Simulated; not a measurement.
# CdCu4Dy, a composed functional: a self-consistent calculation at fixed positions

Program: an electronic-structure code (development build), plane waves with its own PAW datasets. The cell is a known structure type with other elements put in, at an estimated volume. It was generated, and needn't be a real material.

## Input

Lengths are in Å, energies in eV and positions fractional. Keys for the starting density, mixing and convergence are left out.

```yaml
crystal:
  lattice:
    - [0.0, 3.6599703, 3.6599703]
    - [3.6599703, 0.0, 3.6599703]
    - [3.6599703, 3.6599703, 0.0]
  atoms:
    - { symbol: Cd, position: [0.0, 0.0, 0.0] }
    - { symbol: Cu, position: [0.37426, 0.37426, 0.37426] }
    - { symbol: Cu, position: [0.87722, 0.37426, 0.37426] }
    - { symbol: Cu, position: [0.37426, 0.37426, 0.87722] }
    - { symbol: Cu, position: [0.37426, 0.87722, 0.37426] }
    - { symbol: Dy, position: [0.75, 0.75, 0.75] }
kpoints:
  mp_grid: { grid: [4, 4, 4], shift: [0.0, 0.0, 0.0] }
magnetization:
  spin_polarized: false
scf:
  occupations: { method: fermi_dirac }
  lower_state_search: "off"
hamiltonian:
  pseudopotentials: { kind: paw }
  xc: { exchange: rpbe, correlation: pbe }
basis:
  ecutwfc: 420
```

## Result

- Free energy: -45398.3819 eV per cell, -7566.3970 eV per atom (its zero depends on the PAW datasets)
- Energy extrapolated to zero smearing: -45397.9566 eV per cell
- Valence electrons: 116
- k-points at the start of the run: 8
- Spin: not polarised

Electrons near each atom are the smooth valence density's integral over a sphere (radii in Å: Cd 1.40, Cu 1.40, Dy 1.40). The spheres may overlap, only waves up to 11 Å⁻¹ are summed, and the values aren't ionic charges.

| Atom | Electrons |
|---|---|
| Cd 1 | 18.80 |
| Cu 2 | 18.58 |
| Cu 3 | 18.58 |
| Cu 4 | 18.58 |
| Cu 5 | 18.58 |
| Dy 6 | 17.97 |

Long-wave Fourier components of the smooth valence density, as its integral over the cell times exp(-iG·r), in electrons:

| h k l | d, Å | Re | Im |
|---|---|---|---|
| 0 0 1 | 4.226 | -6.84 | -8.20 |
| 0 1 0 | 4.226 | -6.84 | -8.20 |
| 1 0 0 | 4.226 | -6.84 | -8.20 |
| 1 1 1 | 4.226 | -6.84 | 8.20 |
| 0 1 1 | 3.660 | 0.21 | 0.00 |
| 1 0 1 | 3.660 | 0.21 | 0.00 |
| 1 1 0 | 3.660 | 0.21 | 0.00 |
| 0 1 -1 | 2.588 | 23.3 | 0.00 |
| 1 0 -1 | 2.588 | 23.3 | 0.00 |
| 1 1 2 | 2.588 | 23.3 | 0.00 |
| 1 2 1 | 2.588 | 23.3 | 0.00 |
| 1 -1 0 | 2.588 | 23.3 | 0.00 |
| 2 1 1 | 2.588 | 23.3 | 0.00 |
| 0 1 2 | 2.207 | 27.6 | -26.9 |

This state isn't known to be the ground state.
